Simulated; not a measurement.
# Au4Si2, PBE: a self-consistent calculation at fixed positions

Program: an electronic-structure code (development build), plane waves with its own PAW datasets. The cell is a known structure type with other elements put in, at an estimated volume. It was generated, and needn't be a real material.

## Input

Lengths are in Å, energies in eV and positions fractional. Keys for the starting density, mixing and convergence are left out.

```yaml
crystal:
  lattice:
    - [0.0, 3.674907, 3.674907]
    - [3.674907, 0.0, 3.674907]
    - [3.674907, 3.674907, 0.0]
  atoms:
    - { symbol: Au, position: [0.625, 0.625, 0.625] }
    - { symbol: Au, position: [0.125, 0.625, 0.625] }
    - { symbol: Au, position: [0.625, 0.625, 0.125] }
    - { symbol: Au, position: [0.625, 0.125, 0.625] }
    - { symbol: Si, position: [0.0, 0.0, 0.0] }
    - { symbol: Si, position: [0.25, 0.25, 0.25] }
kpoints:
  mp_grid: { grid: [4, 4, 4], shift: [0.0, 0.0, 0.0] }
magnetization:
  spin_polarized: false
scf:
  occupations: { method: methfessel_paxton, width: 0.2775 }
  lower_state_search: "off"
hamiltonian:
  pseudopotentials: { kind: paw }
  xc: pbe
basis:
  ecutwfc: 420
```

## Result

- Free energy: -53864.7078 eV per cell, -8977.4513 eV per atom (its zero depends on the PAW datasets)
- Energy extrapolated to zero smearing: -53864.7093 eV per cell
- Valence electrons: 84
- k-points at the start of the run: 8
- Spin: not polarised

Electrons near each atom are the smooth valence density's integral over a sphere (radii in Å: Au 1.40, Si 1.40). The spheres may overlap, only waves up to 11 Å⁻¹ are summed, and the values aren't ionic charges.

| Atom | Electrons |
|---|---|
| Au 1 | 18.23 |
| Au 2 | 18.23 |
| Au 3 | 18.23 |
| Au 4 | 18.23 |
| Si 5 | 2.87 |
| Si 6 | 2.87 |

Long-wave Fourier components of the smooth valence density, as its integral over the cell times exp(-iG·r), in electrons:

| h k l | d, Å | Re | Im |
|---|---|---|---|
| 0 1 0 | 4.243 | -18.8 | 18.8 |
| 1 0 0 | 4.243 | -18.8 | 18.8 |
| 0 0 1 | 4.243 | -18.8 | 18.8 |
| 1 1 1 | 4.243 | -18.8 | -18.8 |
| 0 1 -1 | 2.599 | 1.09 | 0.00 |
| 1 0 -1 | 2.599 | 1.09 | 0.00 |
| 1 2 1 | 2.599 | 1.09 | 0.00 |
| 1 -1 0 | 2.599 | 1.09 | 0.00 |
| 2 1 1 | 2.599 | 1.09 | 0.00 |
| 1 1 2 | 2.599 | 1.09 | 0.00 |
| 1 -1 1 | 2.216 | 11.9 | -11.9 |
| 1 -1 -1 | 2.216 | 11.9 | 11.9 |
| 0 2 1 | 2.216 | 11.9 | 11.9 |
| 1 1 -1 | 2.216 | 11.9 | -11.9 |

This state isn't known to be the ground state.
